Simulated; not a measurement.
# TlSc2Co2, r2SCAN: a self-consistent calculation at fixed positions

Program: an electronic-structure code (development build), plane waves with its own PAW datasets. The cell is a known structure type with other elements put in, at an estimated volume. It was generated, and needn't be a real material.

## Input

Lengths are in Å, energies in eV and positions fractional. Keys for the starting density, mixing and convergence are left out.

```yaml
crystal:
  lattice:
    - [0.0, 3.639069, 0.0]
    - [3.639069, 0.0, 0.0]
    - [1.819534, 1.819534, -6.382713]
  atoms:
    - { symbol: Tl, position: [0.0, 0.0, 0.0] }
    - { symbol: Sc, position: [0.3537, 0.3537, 0.2926] }
    - { symbol: Sc, position: [0.6463, 0.6463, 0.7074] }
    - { symbol: Co, position: [0.75, 0.25, 0.5] }
    - { symbol: Co, position: [0.25, 0.75, 0.5] }
kpoints:
  mp_grid: { grid: [5, 5, 3], shift: [0.5, 0.5, 0.5] }
magnetization:
  spin_polarized: false
scf:
  occupations: { method: fermi_dirac, width: 0.0821 }
  lower_state_search: "off"
hamiltonian:
  pseudopotentials: { kind: paw }
  xc: r2scan
basis:
  ecutwfc: 500
```

## Result

- Free energy: -26000.4130 eV per cell, -5200.0826 eV per atom (its zero depends on the PAW datasets)
- Energy extrapolated to zero smearing: -26000.3710 eV per cell
- Valence electrons: 69
- k-points at the start of the run: 24
- Spin: not polarised

Electrons near each atom are the smooth valence density's integral over a sphere (radii in Å: Tl 1.40, Sc 1.40, Co 1.39). The spheres may overlap, only waves up to 11 Å⁻¹ are summed, and the values aren't ionic charges.

| Atom | Electrons |
|---|---|
| Tl 1 | 11.31 |
| Sc 2 | 10.31 |
| Sc 3 | 10.31 |
| Co 4 | 17.37 |
| Co 5 | 17.37 |

Long-wave Fourier components of the smooth valence density, as its integral over the cell times exp(-iG·r), in electrons:

| h k l | d, Å | Re | Im |
|---|---|---|---|
| 0 0 1 | 6.383 | -25.7 | 0.00 |
| 0 1 0 | 3.500 | -0.63 | 0.00 |
| 1 0 0 | 3.500 | -0.63 | 0.00 |
| 0 1 1 | 3.500 | -0.63 | 0.00 |
| 1 0 1 | 3.500 | -0.63 | 0.00 |
| 0 0 2 | 3.191 | 22.1 | 0.00 |
| 0 1 2 | 2.766 | 17.3 | 0.00 |
| 0 1 -1 | 2.766 | 17.3 | 0.00 |
| 1 0 2 | 2.766 | 17.3 | 0.00 |
| 1 0 -1 | 2.766 | 17.3 | 0.00 |
| 1 -1 0 | 2.573 | -6.44 | 0.00 |
| 1 1 1 | 2.573 | -6.44 | 0.00 |
| 1 1 0 | 2.387 | 24.4 | 0.00 |
| 1 -1 1 | 2.387 | 24.4 | 0.00 |

This state isn't known to be the ground state.
